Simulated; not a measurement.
# Rh2Cd6H2Cl2, a composed functional: a self-consistent calculation at fixed positions

Program: an electronic-structure code (development build), plane waves with its own PAW datasets. The cell is a stack of two films. It was generated, and needn't be a real material.

## Input

Lengths are in Å, energies in eV and positions fractional. Keys for the starting density, mixing and convergence are left out.

```yaml
crystal:
  lattice:
    - [5.420167, -0.003962, -0.011895]
    - [0.00408, -5.592122, -0.001677]
    - [-0.021024, 0.002879, 9.522746]
  atoms:
    - { symbol: Rh, position: [0.96921, 0.195501, 0.575274] }
    - { symbol: Rh, position: [0.492436, 0.68762, 0.263672] }
    - { symbol: Cd, position: [0.509484, 0.211729, 0.089238] }
    - { symbol: Cd, position: [0.998464, 0.96753, 0.237993] }
    - { symbol: Cd, position: [0.484911, 0.211454, 0.40899] }
    - { symbol: Cd, position: [0.982252, 0.441491, 0.246942] }
    - { symbol: Cd, position: [0.746512, 0.711775, 0.565076] }
    - { symbol: Cd, position: [0.245887, 0.692776, 0.577117] }
    - { symbol: H, position: [0.38472, 0.676582, 0.813245] }
    - { symbol: H, position: [0.185833, 0.166259, 0.817092] }
    - { symbol: Cl, position: [0.566003, 0.815674, 0.808952] }
    - { symbol: Cl, position: [0.054257, 0.332248, 0.827617] }
kpoints:
  mp_grid: { grid: [4, 3, 2], shift: [0.0, 0.0, 0.0] }
magnetization:
  spin_polarized: false
scf:
  occupations: { method: methfessel_paxton, width: 0.013 }
  lower_state_search: "off"
hamiltonian:
  pseudopotentials: { kind: paw }
  xc: { exchange: r2scan, correlation: pbesol }
basis:
  ecutwfc: 500
```

## Result

- Free energy: -64709.1501 eV per cell, -5392.4292 eV per atom (its zero depends on the PAW datasets)
- Energy extrapolated to zero smearing: -64709.1500 eV per cell
- Valence electrons: 170
- k-points at the start of the run: 14
- Spin: not polarised

Electrons near each atom are the smooth valence density's integral over a sphere (radii in Å: Rh 1.40, Cd 1.40, H 0.66, Cl 1.28). The spheres may overlap, only waves up to 11 Å⁻¹ are summed, and the values aren't ionic charges.

| Atom | Electrons |
|---|---|
| Rh 1 | 15.97 |
| Rh 2 | 15.93 |
| Cd 3 | 18.58 |
| Cd 4 | 18.66 |
| Cd 5 | 18.57 |
| Cd 6 | 18.67 |
| Cd 7 | 18.75 |
| Cd 8 | 18.72 |
| H 9 | 0.81 |
| H 10 | 0.93 |
| Cl 11 | 6.42 |
| Cl 12 | 6.49 |

Long-wave Fourier components of the smooth valence density, as its integral over the cell times exp(-iG·r), in electrons:

| h k l | d, Å | Re | Im |
|---|---|---|---|
| 0 0 1 | 9.523 | -42.2 | -37.5 |
| 0 1 0 | 5.592 | -2.32 | -3.34 |
| 1 0 0 | 5.420 | -0.27 | 2.78 |
| 0 1 -1 | 4.823 | 21.0 | -16.4 |
| 0 1 1 | 4.821 | -9.76 | -20.7 |
| 0 0 2 | 4.761 | -11.4 | -29.3 |
| 1 0 -1 | 4.720 | -10.8 | -5.78 |
| 1 0 1 | 4.702 | -7.60 | 3.39 |
| 1 1 0 | 3.895 | -1.67 | -1.75 |
| 1 -1 0 | 3.889 | -0.16 | 6.95 |
| 0 1 -2 | 3.626 | -7.68 | -11.5 |
| 0 1 2 | 3.624 | 15.7 | -10.3 |
| 1 1 -1 | 3.610 | -15.2 | 11.4 |
| 1 -1 -1 | 3.604 | 13.8 | -8.23 |

This state isn't known to be the ground state.
